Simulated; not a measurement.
# Cl6Cs2Au2, BLYP: a self-consistent calculation at fixed positions

Program: an electronic-structure code (development build), plane waves with its own PAW datasets. The cell is a known structure type with other elements put in, at an estimated volume. It was generated, and needn't be a real material.

## Input

Lengths are in Å, energies in eV and positions fractional. Keys for the starting density, mixing and convergence are left out.

```yaml
crystal:
  lattice:
    - [0.0, 7.311852, 0.0]
    - [7.311852, 0.0, 0.0]
    - [3.655926, 3.655926, -5.479105]
  atoms:
    - { symbol: Cl, position: [0.2164, 0.2164, 0.0] }
    - { symbol: Cl, position: [0.2164, 0.7836, 0.0] }
    - { symbol: Cl, position: [0.7836, 0.7836, 0.0] }
    - { symbol: Cl, position: [0.7836, 0.2164, 0.0] }
    - { symbol: Cs, position: [0.75, 0.25, 0.5] }
    - { symbol: Cs, position: [0.25, 0.75, 0.5] }
    - { symbol: Au, position: [0.5, 0.5, 0.0] }
    - { symbol: Au, position: [0.0, 0.0, 0.0] }
    - { symbol: Cl, position: [0.2904, 0.2904, 0.4192] }
    - { symbol: Cl, position: [0.7096, 0.7096, 0.5808] }
kpoints:
  mp_grid: { grid: [3, 3, 4], shift: [0.5, 0.5, 0.5] }
magnetization:
  spin_polarized: false
scf:
  occupations: { method: gaussian, width: 0.0314 }
  lower_state_search: "off"
hamiltonian:
  pseudopotentials: { kind: paw }
  xc: blyp
basis:
  ecutwfc: 420
```

## Result

- Free energy: -44248.5399 eV per cell, -4424.8540 eV per atom (its zero depends on the PAW datasets)
- Energy extrapolated to zero smearing: -44248.5399 eV per cell
- Valence electrons: 98
- k-points at the start of the run: 12
- Spin: not polarised

Electrons near each atom are the smooth valence density's integral over a sphere (radii in Å: Cl 1.28, Cs 1.40, Au 1.40). The spheres may overlap, only waves up to 11 Å⁻¹ are summed, and the values aren't ionic charges.

| Atom | Electrons |
|---|---|
| Cl 1 | 6.31 |
| Cl 2 | 6.31 |
| Cl 3 | 6.31 |
| Cl 4 | 6.31 |
| Cs 5 | 6.67 |
| Cs 6 | 6.67 |
| Au 7 | 17.86 |
| Au 8 | 18.23 |
| Cl 9 | 6.27 |
| Cl 10 | 6.27 |

Long-wave Fourier components of the smooth valence density, as its integral over the cell times exp(-iG·r), in electrons:

| h k l | d, Å | Re | Im |
|---|---|---|---|
| 0 1 0 | 6.082 | 1.88 | 0.00 |
| 0 1 1 | 6.082 | 1.88 | 0.00 |
| 1 0 0 | 6.082 | 1.88 | 0.00 |
| 1 0 1 | 6.082 | 1.88 | 0.00 |
| 0 0 1 | 5.479 | 32.7 | 0.00 |
| 1 1 1 | 5.170 | 31.9 | 0.00 |
| 1 -1 0 | 5.170 | 31.9 | 0.00 |
| 1 1 0 | 3.760 | 28.8 | 0.00 |
| 1 1 2 | 3.760 | 28.8 | 0.00 |
| 1 -1 1 | 3.760 | 28.8 | 0.00 |
| 1 -1 -1 | 3.760 | 28.8 | 0.00 |
| 0 2 1 | 3.656 | 27.9 | 0.00 |
| 2 0 1 | 3.656 | 27.9 | 0.00 |
| 0 1 2 | 3.268 | 8.58 | 0.00 |

This state isn't known to be the ground state.
